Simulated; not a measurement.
# PNd3In, r2SCAN +U: a self-consistent calculation at fixed positions

Program: an electronic-structure code (development build), plane waves with its own PAW datasets. The cell is a known structure type with other elements put in, then strained and with its atoms displaced. It was generated, and needn't be a real material.

## Input

Lengths are in Å, energies in eV and positions fractional. Keys for the starting density, mixing and convergence are left out.

```yaml
crystal:
  lattice:
    - [5.252994, 0.021864, -0.025477]
    - [0.021864, 5.227388, -0.011253]
    - [-0.025477, -0.011253, 5.210981]
  atoms:
    - { symbol: P, position: [0.490252, 0.454097, 0.501237] }
    - { symbol: Nd, position: [0.468985, 0.430677, 0.043756] }
    - { symbol: Nd, position: [0.00245, 0.516303, 0.508644] }
    - { symbol: Nd, position: [0.496706, 0.974395, 0.461666] }
    - { symbol: In, position: [0.007468, 0.984693, 0.914886] }
kpoints:
  mp_grid: { grid: [4, 4, 4], shift: [0.5, 0.5, 0.0] }
magnetization:
  spin_polarized: false
scf:
  occupations: { method: fermi_dirac }
hamiltonian:
  pseudopotentials: { kind: paw }
  xc: r2scan
  hubbard:
    projectors: all-electron-ortho-atomic
    sites: [{ species: P, l: p, u_eff: 3.17 }]
basis:
  ecutwfc: 500
```

## Result

- Free energy: -28398.7559 eV per cell, -5679.7512 eV per atom (its zero depends on the PAW datasets)
- Energy extrapolated to zero smearing: -28398.2933 eV per cell
- Valence electrons: 60
- k-points at the start of the run: 32
- Spin: not polarised

Electrons near each atom are the smooth valence density's integral over a sphere (radii in Å: P 1.39, Nd 1.40, In 1.40). The spheres may overlap, only waves up to 11 Å⁻¹ are summed, and the values aren't ionic charges.

| Atom | Electrons |
|---|---|
| P 1 | 5.29 |
| Nd 2 | 11.70 |
| Nd 3 | 11.62 |
| Nd 4 | 11.65 |
| In 5 | 11.43 |

Eigenvalues of the Hubbard occupation matrices (for one spin):

- P 1 3p: 0.58 0.58 0.58

Long-wave Fourier components of the smooth valence density, as its integral over the cell times exp(-iG·r), in electrons:

| h k l | d, Å | Re | Im |
|---|---|---|---|
| 1 0 0 | 5.253 | -3.38 | -3.17 |
| 0 1 0 | 5.227 | -2.55 | -1.74 |
| 0 0 1 | 5.211 | -5.11 | 0.69 |
| 1 1 0 | 3.721 | 2.00 | 5.71 |
| 1 0 -1 | 3.717 | 2.81 | -10.6 |
| 0 1 -1 | 3.698 | 4.62 | -8.08 |
| 1 -1 0 | 3.690 | 3.28 | -3.39 |
| 0 1 1 | 3.683 | 2.28 | 0.39 |
| 1 0 1 | 3.682 | 2.26 | 7.70 |
| 1 1 -1 | 3.042 | 22.2 | 0.20 |
| 1 -1 -1 | 3.017 | 23.2 | -5.57 |
| 1 1 1 | 3.014 | 23.1 | 7.26 |
| 1 -1 1 | 3.006 | 23.8 | 0.89 |
| 2 0 0 | 2.626 | 23.7 | 1.71 |

This state isn't known to be the ground state.
